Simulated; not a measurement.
# Lu2K2S4, PBE: a self-consistent calculation at fixed positions

Program: an electronic-structure code (development build), plane waves with its own PAW datasets. The cell is disordered. It was generated, and needn't be a real material.

## Input

Lengths are in Å, energies in eV and positions fractional. Keys for the starting density, mixing and convergence are left out.

```yaml
crystal:
  lattice:
    - [5.328996, 0.219215, -0.108927]
    - [0.870369, 7.316151, 1.443217]
    - [-1.115789, -0.028972, 5.846874]
  atoms:
    - { symbol: Lu, position: [0.602984, 0.409675, 0.077805] }
    - { symbol: Lu, position: [0.000916, 0.991922, 0.356618] }
    - { symbol: K, position: [0.181576, 0.427416, 0.489054] }
    - { symbol: K, position: [0.001321, 0.729621, 0.910273] }
    - { symbol: S, position: [0.529304, 0.817219, 0.111431] }
    - { symbol: S, position: [0.542821, 0.014731, 0.562108] }
    - { symbol: S, position: [0.307198, 0.128571, 0.927943] }
    - { symbol: S, position: [0.558405, 0.692606, 0.519012] }
kpoints:
  mp_grid: { grid: [4, 3, 3], shift: [0.5, 0.0, 0.0] }
magnetization:
  spin_polarized: false
scf:
  occupations: { method: fermi_dirac }
  lower_state_search: "off"
hamiltonian:
  pseudopotentials: { kind: paw }
  xc: pbe
basis:
  ecutwfc: 420
```

## Result

- Free energy: -36149.3209 eV per cell, -4518.6651 eV per atom (its zero depends on the PAW datasets)
- Energy extrapolated to zero smearing: -36149.2266 eV per cell
- Valence electrons: 92
- k-points at the start of the run: 18
- Spin: not polarised

Electrons near each atom are the smooth valence density's integral over a sphere (radii in Å: Lu 1.40, K 1.40, S 1.32). The spheres may overlap, only waves up to 11 Å⁻¹ are summed, and the values aren't ionic charges.

| Atom | Electrons |
|---|---|
| Lu 1 | 22.65 |
| Lu 2 | 22.62 |
| K 3 | 7.90 |
| K 4 | 7.91 |
| S 5 | 5.22 |
| S 6 | 5.20 |
| S 7 | 5.15 |
| S 8 | 5.18 |

Long-wave Fourier components of the smooth valence density, as its integral over the cell times exp(-iG·r), in electrons:

| h k l | d, Å | Re | Im |
|---|---|---|---|
| 0 1 0 | 7.270 | 4.71 | -1.58 |
| 0 0 1 | 5.705 | 3.36 | -22.5 |
| 1 0 0 | 5.121 | -0.61 | 5.75 |
| 0 1 1 | 5.001 | -26.4 | -11.9 |
| 1 1 0 | 4.626 | 24.7 | 2.13 |
| 1 0 -1 | 4.362 | -27.7 | 16.3 |
| 0 1 -1 | 4.106 | -16.0 | 1.23 |
| 1 -1 0 | 3.852 | 24.9 | -15.3 |
| 1 1 -1 | 3.758 | 11.9 | 23.6 |
| 1 -1 -1 | 3.723 | -2.36 | -11.2 |
| 0 2 0 | 3.635 | 22.7 | 18.1 |
| 1 1 1 | 3.449 | 3.19 | -26.1 |
| 1 0 1 | 3.427 | -13.4 | 5.89 |
| 0 2 1 | 3.389 | -1.29 | -9.22 |

This state isn't known to be the ground state.
